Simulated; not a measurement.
# CoF2, r2SCAN with spin-orbit coupling: a self-consistent calculation at fixed positions

Program: an electronic-structure code (development build), plane waves with its own PAW datasets. The cell is a known structure type with other elements put in, at an estimated volume. It was generated, and needn't be a real material.

## Input

Lengths are in Å, energies in eV and positions fractional. Keys for the starting density, mixing and convergence are left out.

```yaml
crystal:
  lattice:
    - [0.0, 2.434724, 2.434724]
    - [2.434724, 0.0, 2.434724]
    - [2.434724, 2.434724, 0.0]
  atoms:
    - { symbol: Co, position: [0.0, 0.0, 0.0], spin: 3, spin_axis: [-0.09536, 0.29974, -0.94924] }
    - { symbol: F, position: [0.25, 0.25, 0.25] }
    - { symbol: F, position: [0.75, 0.75, 0.75] }
kpoints:
  mp_grid: { grid: [6, 6, 6], shift: [0.0, 0.0, 0.0] }
magnetization:
  noncollinear: true
  spin_orbit: true
scf:
  occupations: { method: fermi_dirac }
hamiltonian:
  pseudopotentials: { kind: paw_fr }
  xc: r2scan
basis:
  ecutwfc: 500
```

## Result

- Free energy: -6750.3520 eV per cell, -2250.1173 eV per atom (its zero depends on the PAW datasets)
- Energy extrapolated to zero smearing: -6750.3520 eV per cell
- Valence electrons: 31
- k-points at the start of the run: 112
- Spin: spinor wavefunctions
- Total spin moment of the cell: about (-0.3, 0.9, -2.9) μB

Electrons near each atom are the smooth valence density's integral over a sphere (radii in Å: Co 1.39, F 0.96). The spheres may overlap, only waves up to 11 Å⁻¹ are summed, and the values aren't ionic charges. The spin moments are the program's own, under a smooth weight round each atom that overlaps its neighbours', so an atom can show some of a neighbour's spin and they needn't add up to the total.

| Atom | Electrons | Spin moment (x, y, z), μB |
|---|---|---|
| Co 1 | 16.33 | -0.25, 0.80, -2.52 |
| F 2 | 6.81 | -0.03, 0.10, -0.32 |
| F 3 | 6.81 | -0.03, 0.10, -0.32 |

Long-wave Fourier components of the smooth valence density, as the integral over the cell of the density times exp(-iG·r), in electrons:

| h k l | d, Å | Re | Im |
|---|---|---|---|
| 0 0 1 | 2.811 | 12.0 | 0.00 |
| 0 1 0 | 2.811 | 12.0 | 0.00 |
| 1 0 0 | 2.811 | 12.0 | 0.00 |
| 1 1 1 | 2.811 | 12.0 | 0.00 |
| 0 1 1 | 2.435 | 1.48 | 0.00 |
| 1 0 1 | 2.435 | 1.48 | 0.00 |
| 1 1 0 | 2.435 | 1.48 | 0.00 |
| 1 2 1 | 1.722 | 15.0 | 0.00 |
| 2 1 1 | 1.722 | 15.0 | 0.00 |
| 0 1 -1 | 1.722 | 15.0 | 0.00 |
| 1 0 -1 | 1.722 | 15.0 | 0.00 |
| 1 1 2 | 1.722 | 15.0 | 0.00 |
| 1 -1 0 | 1.722 | 15.0 | 0.00 |
| 0 1 2 | 1.468 | 7.01 | 0.00 |

This state isn't known to be the ground state.
